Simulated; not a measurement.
# RbScS2, HSE06: a self-consistent calculation at fixed positions

Program: an electronic-structure code (development build), plane waves with its own PAW datasets. The cell is strained, with displaced atoms. It was generated, and needn't be a real material.

## Input

Lengths are in Å, energies in eV and positions fractional. Keys for the starting density, mixing and convergence are left out.

```yaml
crystal:
  lattice:
    - [1.865335, 3.262337, -0.011602]
    - [-1.888227, 3.275554, 0.028154]
    - [-0.070762, -2.160451, 7.515285]
  atoms:
    - { symbol: Rb, position: [0.027163, 0.971548, 0.017482] }
    - { symbol: Sc, position: [0.54882, 0.492153, 0.516387] }
    - { symbol: S, position: [0.250131, 0.189602, 0.676944] }
    - { symbol: S, position: [0.708144, 0.744095, 0.352465] }
kpoints:
  mp_grid: { grid: [3, 3, 1], shift: [0, 0, 0] }
magnetization:
  spin_polarized: false
scf:
  occupations: { method: fermi_dirac }
hamiltonian:
  pseudopotentials: { kind: paw }
  xc: hse06
basis:
  ecutwfc: 420
```

## Result

The hybrid ran on the mesh above. Its free energy and density were then corrected to a 6×6×3 mesh, by adding the change that a PBE run showed between the two meshes.

- Free energy: -7217.0283 eV per cell, -1804.2571 eV per atom (its zero depends on the PAW datasets)
- Valence electrons: 32
- k-points at the start of the run: 5
- Spin: not polarised

Electrons near each atom are the smooth valence density's integral over a sphere (radii in Å: Rb 1.40, Sc 1.40, S 1.32). The spheres may overlap, only waves up to 11 Å⁻¹ are summed, and the values aren't ionic charges.

| Atom | Electrons |
|---|---|
| Rb 1 | 7.49 |
| Sc 2 | 9.98 |
| S 3 | 5.53 |
| S 4 | 5.63 |

Long-wave Fourier components of the smooth valence density, as its integral over the cell times exp(-iG·r), in electrons:

| h k l | d, Å | Re | Im |
|---|---|---|---|
| 0 0 1 | 7.519 | -7.76 | 0.70 |
| 0 0 2 | 3.760 | 8.96 | -2.02 |
| 0 1 0 | 3.240 | -1.12 | 0.72 |
| 1 1 -1 | 3.233 | 0.76 | 2.89 |
| 1 0 0 | 3.205 | -2.63 | 1.14 |
| 1 1 0 | 3.144 | 5.20 | -3.67 |
| 1 0 -1 | 3.132 | 6.34 | -2.63 |
| 0 1 -1 | 3.119 | 5.46 | 0.60 |
| 0 1 1 | 2.851 | 13.7 | 0.38 |
| 1 1 -2 | 2.822 | 11.7 | 1.75 |
| 1 0 1 | 2.794 | 13.4 | -3.23 |
| 1 0 -2 | 2.654 | 1.65 | 2.02 |
| 1 1 1 | 2.653 | 0.43 | 2.29 |
| 0 1 -2 | 2.619 | 0.80 | 1.21 |

This state isn't known to be the ground state.
